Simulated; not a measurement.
# Ni4Pt4Ga4, a composed functional: a self-consistent calculation at fixed positions

Program: an electronic-structure code (development build), plane waves with its own PAW datasets. The cell is a known structure type with other elements put in, at an estimated volume. It was generated, and needn't be a real material.

## Input

Lengths are in Å, energies in eV and positions fractional. Keys for the starting density, mixing and convergence are left out.

```yaml
crystal:
  lattice:
    - [6.183229, 0.0, 0.0]
    - [0.0, 3.949473, 0.0]
    - [0.0, 0.0, 6.842222]
  atoms:
    - { symbol: Ni, position: [0.975, 0.25, 0.697] }
    - { symbol: Ni, position: [0.525, 0.75, 0.197] }
    - { symbol: Ni, position: [0.475, 0.25, 0.803] }
    - { symbol: Ni, position: [0.025, 0.75, 0.303] }
    - { symbol: Pt, position: [0.215, 0.25, 0.107] }
    - { symbol: Pt, position: [0.285, 0.75, 0.607] }
    - { symbol: Pt, position: [0.715, 0.25, 0.393] }
    - { symbol: Pt, position: [0.785, 0.75, 0.893] }
    - { symbol: Ga, position: [0.327, 0.25, 0.415] }
    - { symbol: Ga, position: [0.173, 0.75, 0.915] }
    - { symbol: Ga, position: [0.827, 0.25, 0.085] }
    - { symbol: Ga, position: [0.673, 0.75, 0.585] }
kpoints:
  mp_grid: { grid: [3, 5, 3], shift: [0.0, 0.5, 0.0] }
magnetization:
  spin_polarized: false
scf:
  occupations: { method: fermi_dirac, width: 0.1326 }
  lower_state_search: "off"
hamiltonian:
  pseudopotentials: { kind: paw }
  xc: { exchange: { pbe: 0.63, slater: 0.37 }, correlation: pbesol }
basis:
  ecutwfc: 420
```

## Result

- Free energy: -87836.5152 eV per cell, -7319.7096 eV per atom (its zero depends on the PAW datasets)
- Energy extrapolated to zero smearing: -87836.3038 eV per cell
- Valence electrons: 196
- k-points at the start of the run: 12
- Spin: not polarised

Electrons near each atom are the smooth valence density's integral over a sphere (radii in Å: Ni 1.38, Pt 1.40, Ga 1.40). The spheres may overlap, only waves up to 11 Å⁻¹ are summed, and the values aren't ionic charges.

| Atom | Electrons |
|---|---|
| Ni 1 | 17.45 |
| Ni 2 | 17.45 |
| Ni 3 | 17.45 |
| Ni 4 | 17.45 |
| Pt 5 | 17.43 |
| Pt 6 | 17.43 |
| Pt 7 | 17.43 |
| Pt 8 | 17.43 |
| Ga 9 | 12.90 |
| Ga 10 | 12.90 |
| Ga 11 | 12.90 |
| Ga 12 | 12.90 |

Long-wave Fourier components of the smooth valence density, as its integral over the cell times exp(-iG·r), in electrons:

| h k l | d, Å | Re | Im |
|---|---|---|---|
| 1 0 1 | 4.588 | 6.77 | 0.00 |
| 1 0 -1 | 4.588 | 6.77 | 0.00 |
| 0 0 2 | 3.421 | -15.8 | 0.00 |
| 0 1 1 | 3.421 | 4.51 | 0.00 |
| 0 1 -1 | 3.421 | -4.51 | 0.00 |
| 2 0 0 | 3.092 | -8.78 | 0.00 |
| 1 0 2 | 2.994 | -7.82 | 0.00 |
| 1 0 -2 | 2.994 | 7.82 | 0.00 |
| 1 1 1 | 2.993 | -8.22 | 0.00 |
| 1 1 -1 | 2.993 | -8.22 | 0.00 |
| 1 -1 1 | 2.993 | 8.22 | 0.00 |
| 1 -1 -1 | 2.993 | 8.22 | 0.00 |
| 2 0 1 | 2.817 | -11.7 | 0.00 |
| 2 0 -1 | 2.817 | 11.7 | 0.00 |

This state isn't known to be the ground state.
